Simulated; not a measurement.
# Pd6Sn2, PBE: a self-consistent calculation at fixed positions

Program: an electronic-structure code (development build), plane waves with its own PAW datasets. The cell is a known structure type with other elements put in, then strained and with its atoms displaced. It was generated, and needn't be a real material.

## Input

Lengths are in Å, energies in eV and positions fractional. Keys for the starting density, mixing and convergence are left out.

```yaml
crystal:
  lattice:
    - [5.376531, -0.044807, 0.089305]
    - [-0.035258, 4.379525, -0.102326]
    - [0.077105, -0.112274, 4.673514]
  atoms:
    - { symbol: Pd, position: [0.001494, 0.517009, 0.715786] }
    - { symbol: Pd, position: [0.458184, 0.964995, 0.370306] }
    - { symbol: Sn, position: [0.060383, 0.989518, 0.308679] }
    - { symbol: Sn, position: [0.506397, 0.467475, 0.68702] }
    - { symbol: Pd, position: [0.215739, 0.032268, 0.868934] }
    - { symbol: Pd, position: [0.653795, 0.989738, 0.836774] }
    - { symbol: Pd, position: [0.734534, 0.471071, 0.109805] }
    - { symbol: Pd, position: [0.199873, 0.438273, 0.178208] }
kpoints:
  mp_grid: { grid: [4, 4, 4], shift: [0.0, 0.0, 0.0] }
magnetization:
  spin_polarized: false
scf:
  occupations: { method: fermi_dirac }
  lower_state_search: "off"
hamiltonian:
  pseudopotentials: { kind: paw }
  xc: pbe
basis:
  ecutwfc: 420
```

## Result

- Free energy: -53878.2891 eV per cell, -6734.7861 eV per atom (its zero depends on the PAW datasets)
- Energy extrapolated to zero smearing: -53878.2441 eV per cell
- Valence electrons: 136
- k-points at the start of the run: 36
- Spin: not polarised

Electrons near each atom are the smooth valence density's integral over a sphere (radii in Å: Pd 1.40, Sn 1.40). The spheres may overlap, only waves up to 11 Å⁻¹ are summed, and the values aren't ionic charges.

| Atom | Electrons |
|---|---|
| Pd 1 | 17.84 |
| Pd 2 | 18.03 |
| Sn 3 | 13.39 |
| Sn 4 | 12.94 |
| Pd 5 | 18.34 |
| Pd 6 | 18.01 |
| Pd 7 | 17.90 |
| Pd 8 | 18.27 |

Long-wave Fourier components of the smooth valence density, as its integral over the cell times exp(-iG·r), in electrons:

| h k l | d, Å | Re | Im |
|---|---|---|---|
| 1 0 0 | 5.374 | -2.49 | -9.68 |
| 0 0 1 | 4.668 | 14.4 | 4.39 |
| 0 1 0 | 4.375 | 0.93 | -6.85 |
| 1 0 1 | 3.582 | -3.55 | 3.26 |
| 1 0 -1 | 3.469 | 13.7 | 6.62 |
| 1 -1 0 | 3.418 | -10.2 | -8.63 |
| 1 1 0 | 3.368 | -19.0 | -11.0 |
| 0 1 -1 | 3.270 | -3.58 | -7.50 |
| 0 1 1 | 3.120 | -6.73 | -5.76 |
| 1 -1 1 | 2.837 | 5.91 | -7.28 |
| 1 1 -1 | 2.752 | 6.09 | 0.71 |
| 1 1 1 | 2.711 | -7.31 | -8.35 |
| 2 0 0 | 2.687 | 0.10 | -23.2 |
| 1 -1 -1 | 2.686 | 2.73 | 0.80 |

This state isn't known to be the ground state.
